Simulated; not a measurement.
# Lu2Hg6, r2SCAN: a self-consistent calculation at fixed positions

Program: an electronic-structure code (development build), plane waves with its own PAW datasets. The cell is a crystal's, with a point defect. It was generated, and needn't be a real material.

## Input

Lengths are in Å, energies in eV and positions fractional. Keys for the starting density, mixing and convergence are left out.

```yaml
crystal:
  lattice:
    - [4.373732, -0.086178, -4.687243]
    - [-0.024993, 4.524668, 0.061185]
    - [4.339709, 0.036192, 4.653221]
  atoms:
    - { symbol: Lu, position: [0.218392, 0.511363, 0.730716] }
    - { symbol: Hg, position: [0.754732, 0.510328, 0.238188] }
    - { symbol: Hg, position: [0.010583, 0.012832, 0.516493] }
    - { symbol: Hg, position: [0.49415, 0.002978, 0.005685] }
    - { symbol: Hg, position: [0.254614, 0.511078, 0.227578] }
    - { symbol: Hg, position: [0.737486, 0.503195, 0.752798] }
    - { symbol: Hg, position: [0.004511, 0.000597, 0.012266] }
    - { symbol: Lu, position: [0.506801, 0.019438, 0.505607] }
kpoints:
  mp_grid: { grid: [3, 4, 3], shift: [0.0, 0.5, 0.5] }
magnetization:
  spin_polarized: false
scf:
  occupations: { method: fermi_dirac }
  lower_state_search: "off"
hamiltonian:
  pseudopotentials: { kind: paw }
  xc: r2scan
basis:
  ecutwfc: 500
```

## Result

- Free energy: -112456.0997 eV per cell, -14057.0125 eV per atom (its zero depends on the PAW datasets)
- Energy extrapolated to zero smearing: -112456.0379 eV per cell
- Valence electrons: 170
- k-points at the start of the run: 18
- Spin: not polarised

Electrons near each atom are the smooth valence density's integral over a sphere (radii in Å: Lu 1.40, Hg 1.40). The spheres may overlap, only waves up to 11 Å⁻¹ are summed, and the values aren't ionic charges.

| Atom | Electrons |
|---|---|
| Lu 1 | 22.82 |
| Hg 2 | 18.60 |
| Hg 3 | 18.70 |
| Hg 4 | 18.65 |
| Hg 5 | 18.66 |
| Hg 6 | 18.67 |
| Hg 7 | 18.61 |
| Lu 8 | 22.78 |

Long-wave Fourier components of the smooth valence density, as the integral over the cell of the density times exp(-iG·r), in electrons:

| h k l | d, Å | Re | Im |
|---|---|---|---|
| 1 0 0 | 6.394 | -1.65 | -5.70 |
| 0 0 1 | 6.347 | -3.22 | 5.38 |
| 1 0 -1 | 4.669 | -0.14 | -2.22 |
| 0 1 0 | 4.523 | -0.10 | -0.23 |
| 1 0 1 | 4.356 | 8.31 | 3.80 |
| 1 -1 0 | 3.739 | -8.18 | 1.39 |
| 0 1 1 | 3.701 | -4.81 | -0.78 |
| 0 1 -1 | 3.666 | -5.77 | 7.19 |
| 1 1 0 | 3.648 | -5.89 | 4.62 |
| 1 -1 -1 | 3.293 | 8.96 | 1.91 |
| 1 1 -1 | 3.206 | 9.10 | -1.80 |
| 2 0 0 | 3.197 | 1.33 | -10.4 |
| 0 0 2 | 3.174 | 0.64 | -16.3 |
| 1 -1 1 | 3.155 | 1.12 | -4.35 |

This state isn't known to be the ground state.
